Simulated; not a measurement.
# Tm2I2, PBE +U: a self-consistent calculation at fixed positions

Program: an electronic-structure code (development build), plane waves with its own PAW datasets. The cell is a known structure type with other elements put in, at an estimated volume. It was generated, and needn't be a real material.

## Input

Lengths are in Å, energies in eV and positions fractional. Keys for the starting density, mixing and convergence are left out.

```yaml
crystal:
  lattice:
    - [8.20127036, 0.0, 0.0]
    - [0.0, 4.10063518, 0.0]
    - [0.0, 0.0, 3.38567985]
  atoms:
    - { symbol: Tm, position: [0.0, 0.0, 0.0] }
    - { symbol: Tm, position: [0.5, 0.0, 0.0] }
    - { symbol: I, position: [0.25, 0.5, 0.5] }
    - { symbol: I, position: [0.75, 0.5, 0.5] }
kpoints:
  mp_grid: { grid: [3, 5, 5], shift: [0.0, 0.5, 0.0] }
magnetization:
  spin_polarized: true
scf:
  occupations: { method: fermi_dirac }
hamiltonian:
  pseudopotentials: { kind: paw }
  xc: pbe
  hubbard:
    projectors: all-electron-ortho-atomic
    sites: [{ species: Tm, l: f, u_eff: 5.22 }]
basis:
  ecutwfc: 420
```

## Result

- Free energy: -40850.8117 eV per cell, -10212.7029 eV per atom (its zero depends on the PAW datasets)
- Energy extrapolated to zero smearing: -40850.7705 eV per cell
- Valence electrons: 80
- k-points at the start of the run: 18
- Spin: collinear
- Total spin moment of the cell: about 2.0 μB

Electrons near each atom are the smooth valence density's integral over a sphere (radii in Å: Tm 1.40, I 1.40). The spheres may overlap, only waves up to 11 Å⁻¹ are summed, and the values aren't ionic charges. The spin moments are the program's own, from other spheres that don't overlap.

| Atom | Electrons | Spin moment, μB |
|---|---|---|
| Tm 1 | 20.96 | 1.02 |
| Tm 2 | 20.96 | 1.02 |
| I 3 | 15.17 | 0.00 |
| I 4 | 15.17 | 0.00 |

Long-wave Fourier components of the smooth valence density, as its integral over the cell times exp(-iG·r), in electrons:

| h k l | d, Å | Re | Im |
|---|---|---|---|
| 0 1 0 | 4.101 | 11.6 | 0.00 |
| 2 0 0 | 4.101 | 11.6 | 0.00 |
| 0 0 1 | 3.386 | 11.4 | 0.00 |
| 2 1 0 | 2.900 | 50.9 | 0.00 |
| 2 -1 0 | 2.900 | 50.9 | 0.00 |
| 0 1 1 | 2.611 | 46.8 | 0.00 |
| 0 1 -1 | 2.611 | 46.8 | 0.00 |
| 2 0 1 | 2.611 | 46.8 | 0.00 |
| 2 0 -1 | 2.611 | 46.8 | 0.00 |
| 2 1 1 | 2.202 | 11.0 | 0.00 |
| 2 1 -1 | 2.202 | 11.0 | 0.00 |
| 2 -1 1 | 2.202 | 11.0 | 0.00 |
| 2 -1 -1 | 2.202 | 11.0 | 0.00 |
| 0 2 0 | 2.050 | 37.6 | 0.00 |

This state isn't known to be the ground state. An open f shell has many self-consistent states, and a run often ends in a higher one.
